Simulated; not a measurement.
# KCrF6Cs2, RPBE: a self-consistent calculation at fixed positions

Program: an electronic-structure code (development build), plane waves with its own PAW datasets. The cell is a slab in vacuum. It was generated, and needn't be a real material.

## Input

Lengths are in Å, energies in eV and positions fractional. Keys for the starting density, mixing and convergence are left out.

```yaml
crystal:
  lattice:
    - [6.333402, 0.0, 0.0]
    - [3.03472, -5.602192, 0.0]
    - [0.0, 0.0, 17.576587]
  atoms:
    - { symbol: K, position: [0.702794, 0.71467, 0.174079], spin: 0.0 }
    - { symbol: Cr, position: [0.055737, 0.027355, 0.033445], spin: 3.0 }
    - { symbol: F, position: [0.300346, 0.933561, 0.10629], spin: 0.0 }
    - { symbol: F, position: [0.848737, 0.345831, 0.11349], spin: 0.0 }
    - { symbol: F, position: [0.121249, 0.520046, 0.255584], spin: 0.0 }
    - { symbol: F, position: [0.498292, 0.0794, 0.27672], spin: 0.0 }
    - { symbol: F, position: [0.479629, 0.504957, 0.26087], spin: 0.0 }
    - { symbol: F, position: [0.931732, 0.863313, 0.093451], spin: 0.0 }
    - { symbol: Cs, position: [0.310351, 0.389861, 0.106783], spin: 0.0 }
    - { symbol: Cs, position: [0.001565, 0.103693, 0.249466], spin: 0.0 }
kpoints:
  mp_grid: { grid: [3, 3, 1], shift: [0.0, 0.0, 0.0] }
magnetization:
  spin_polarized: true
scf:
  occupations: { method: fermi_dirac }
hamiltonian:
  pseudopotentials: { kind: paw }
  xc: rpbe
basis:
  ecutwfc: 420
```

## Result

- Free energy: -21149.7954 eV per cell, -2114.9795 eV per atom (its zero depends on the PAW datasets)
- Energy extrapolated to zero smearing: -21149.7047 eV per cell
- Valence electrons: 83
- k-points at the start of the run: 5
- Spin: collinear
- Total spin moment of the cell: about 3.0 μB

Electrons near each atom are the smooth valence density's integral over a sphere (radii in Å: K 1.40, Cr 1.40, F 0.96, Cs 1.40). The spheres may overlap, only waves up to 11 Å⁻¹ are summed, and the values aren't ionic charges. The spin moments are the program's own, from other spheres that don't overlap.

| Atom | Electrons | Spin moment, μB |
|---|---|---|
| K 1 | 7.91 | 0.00 |
| Cr 2 | 13.29 | 2.90 |
| F 3 | 6.72 | 0.01 |
| F 4 | 6.69 | 0.04 |
| F 5 | 6.53 | -0.38 |
| F 6 | 6.54 | -0.34 |
| F 7 | 6.50 | -0.45 |
| F 8 | 6.71 | 0.01 |
| Cs 9 | 6.71 | 0.01 |
| Cs 10 | 6.71 | 0.00 |

Long-wave Fourier components of the smooth valence density, as its integral over the cell times exp(-iG·r), in electrons:

| h k l | d, Å | Re | Im |
|---|---|---|---|
| 0 0 1 | 17.577 | 38.7 | -58.5 |
| 0 0 2 | 8.788 | -13.9 | -35.8 |
| 0 0 3 | 5.859 | -2.70 | -4.92 |
| 0 1 0 | 5.602 | 9.57 | -2.59 |
| 1 0 0 | 5.569 | 12.4 | -6.70 |
| 1 1 0 | 5.458 | 8.33 | -4.97 |
| 0 1 1 | 5.338 | 10.6 | 1.63 |
| 0 1 -1 | 5.338 | 13.8 | 0.15 |
| 1 0 1 | 5.309 | 13.3 | -4.95 |
| 1 0 -1 | 5.309 | 18.6 | -2.18 |
| 1 1 1 | 5.212 | 9.93 | -8.04 |
| 1 1 -1 | 5.212 | 10.5 | -8.57 |
| 0 1 2 | 4.724 | 19.3 | -3.99 |
| 0 1 -2 | 4.724 | 11.8 | 5.42 |

This state isn't known to be the ground state.
